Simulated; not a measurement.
# Zn2La2Pd3Sc3, r2SCAN: a self-consistent calculation at fixed positions

Program: an electronic-structure code (development build), plane waves with its own PAW datasets. The cell is a stack of two films. It was generated, and needn't be a real material.

## Input

Lengths are in Å, energies in eV and positions fractional. Keys for the starting density, mixing and convergence are left out.

```yaml
crystal:
  lattice:
    - [3.549206, 0.003346, -0.008961]
    - [-0.004732, -5.137723, -0.0401]
    - [-0.031995, 0.101239, 12.803939]
  atoms:
    - { symbol: Zn, position: [0.706444, 0.203876, 0.114633] }
    - { symbol: Zn, position: [0.674584, 0.691876, 0.359691] }
    - { symbol: La, position: [0.183362, 0.701912, 0.121456] }
    - { symbol: La, position: [0.198427, 0.2098, 0.366383] }
    - { symbol: Pd, position: [0.866073, 0.474092, 0.583983] }
    - { symbol: Pd, position: [0.85669, 0.993593, 0.742551] }
    - { symbol: Pd, position: [0.882543, 0.505179, 0.900828] }
    - { symbol: Sc, position: [0.376944, 0.012613, 0.577548] }
    - { symbol: Sc, position: [0.364747, 0.491912, 0.731825] }
    - { symbol: Sc, position: [0.402642, 0.998401, 0.893617] }
kpoints:
  mp_grid: { grid: [5, 4, 2], shift: [0.5, 0.5, 0.5] }
magnetization:
  spin_polarized: false
scf:
  occupations: { method: cold, width: 0.02 }
  lower_state_search: "off"
hamiltonian:
  pseudopotentials: { kind: paw }
  xc: r2scan
basis:
  ecutwfc: 500
```

## Result

- Free energy: -46563.7588 eV per cell, -4656.3759 eV per atom (its zero depends on the PAW datasets)
- Energy extrapolated to zero smearing: -46563.7588 eV per cell
- Valence electrons: 133
- k-points at the start of the run: 20
- Spin: not polarised

Electrons near each atom are the smooth valence density's integral over a sphere (radii in Å: Zn 1.40, La 1.40, Pd 1.40, Sc 1.40). The spheres may overlap, only waves up to 11 Å⁻¹ are summed, and the values aren't ionic charges.

| Atom | Electrons |
|---|---|
| Zn 1 | 11.14 |
| Zn 2 | 11.14 |
| La 3 | 8.22 |
| La 4 | 8.26 |
| Pd 5 | 17.30 |
| Pd 6 | 17.37 |
| Pd 7 | 17.22 |
| Sc 8 | 9.44 |
| Sc 9 | 9.55 |
| Sc 10 | 9.43 |

Long-wave Fourier components of the smooth valence density, as its integral over the cell times exp(-iG·r), in electrons:

| h k l | d, Å | Re | Im |
|---|---|---|---|
| 0 0 1 | 12.803 | -2.06 | 27.0 |
| 0 0 2 | 6.401 | -5.91 | -1.16 |
| 0 1 0 | 5.137 | -7.70 | -2.82 |
| 0 1 -1 | 4.794 | 0.40 | -1.44 |
| 0 1 1 | 4.742 | 3.43 | -0.43 |
| 0 0 3 | 4.268 | 0.58 | 0.14 |
| 0 1 -2 | 4.038 | -1.03 | -0.96 |
| 0 1 2 | 3.976 | -20.7 | -6.19 |
| 1 0 0 | 3.549 | 7.97 | 22.3 |
| 1 0 -1 | 3.425 | 6.04 | -8.42 |
| 1 0 1 | 3.416 | -2.81 | 11.1 |
| 0 1 -3 | 3.308 | -2.86 | 23.4 |
| 0 1 3 | 3.258 | -3.13 | -12.3 |
| 0 0 4 | 3.201 | -31.7 | -7.95 |

This state isn't known to be the ground state.
